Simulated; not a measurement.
# O8Cr2Cu2, r2SCAN: a self-consistent calculation at fixed positions

Program: an electronic-structure code (development build), plane waves with its own PAW datasets. The cell is a slab in vacuum. It was generated, and needn't be a real material.

## Input

Lengths are in Å, energies in eV and positions fractional. Keys for the starting density, mixing and convergence are left out.

```yaml
crystal:
  lattice:
    - [4.47452, 0.0, 0.0]
    - [0.008714, -5.42542, 0.0]
    - [0.0, 0.0, 21.67651712]
  atoms:
    - { symbol: O, position: [0.228618, 0.455062, 0.55222345] }
    - { symbol: O, position: [0.794575, 0.092365, 0.50126499] }
    - { symbol: Cr, position: [0.505636, 0.655122, 0.57984605] }
    - { symbol: Cr, position: [0.51231, 0.910189, 0.46479855] }
    - { symbol: O, position: [0.727339, 0.36127, 0.60787058] }
    - { symbol: O, position: [0.317554, 0.947892, 0.54109174] }
    - { symbol: O, position: [0.304366, 0.197127, 0.43880594] }
    - { symbol: O, position: [0.718672, 0.617724, 0.50721717] }
    - { symbol: O, position: [0.758195, 0.419193, 0.39212942] }
    - { symbol: O, position: [0.266097, 0.683829, 0.43137158] }
    - { symbol: Cu, position: [0.996363, 0.404285, 0.46641772] }
    - { symbol: Cu, position: [0.023647, 0.166898, 0.57498794] }
kpoints:
  mp_grid: { grid: [4, 4, 1], shift: [0.5, 0.0, 0.0] }
magnetization:
  spin_polarized: false
scf:
  occupations: { method: fermi_dirac }
  lower_state_search: "off"
hamiltonian:
  pseudopotentials: { kind: paw }
  xc: r2scan
efield:
  axis: 3
  dipole_correction: true
basis:
  ecutwfc: 500
```

## Result

- Free energy: -24560.0942 eV per cell, -2046.6745 eV per atom (its zero depends on the PAW datasets)
- Energy extrapolated to zero smearing: -24559.8891 eV per cell
- Valence electrons: 114
- k-points at the start of the run: 8
- Spin: not polarised

Electrons near each atom are the smooth valence density's integral over a sphere (radii in Å: O 0.95, Cr 1.40, Cu 1.40). The spheres may overlap, only waves up to 11 Å⁻¹ are summed, and the values aren't ionic charges.

| Atom | Electrons |
|---|---|
| O 1 | 5.66 |
| O 2 | 5.66 |
| Cr 3 | 14.11 |
| Cr 4 | 14.52 |
| O 5 | 5.55 |
| O 6 | 5.68 |
| O 7 | 5.50 |
| O 8 | 5.64 |
| O 9 | 5.26 |
| O 10 | 5.50 |
| Cu 11 | 19.15 |
| Cu 12 | 19.30 |

Long-wave Fourier components of the smooth valence density, as its integral over the cell times exp(-iG·r), in electrons:

| h k l | d, Å | Re | Im |
|---|---|---|---|
| 0 0 1 | 21.677 | -105 | 7.16 |
| 0 0 2 | 10.838 | 79.1 | -11.4 |
| 0 0 3 | 7.226 | -45.5 | 11.0 |
| 0 1 0 | 5.425 | -10.7 | -14.8 |
| 0 0 4 | 5.419 | 13.2 | -5.68 |
| 0 1 1 | 5.263 | 11.2 | 14.6 |
| 0 1 -1 | 5.263 | 6.02 | 10.8 |
| 0 1 2 | 4.851 | -7.49 | -10.8 |
| 0 1 -2 | 4.851 | 0.80 | -3.93 |
| 1 0 0 | 4.474 | 6.62 | -0.33 |
| 1 0 1 | 4.382 | -6.81 | 2.11 |
| 1 0 -1 | 4.382 | -6.07 | 0.31 |
| 0 1 3 | 4.338 | 1.67 | 5.31 |
| 0 1 -3 | 4.338 | -6.63 | -3.51 |

This state isn't known to be the ground state.
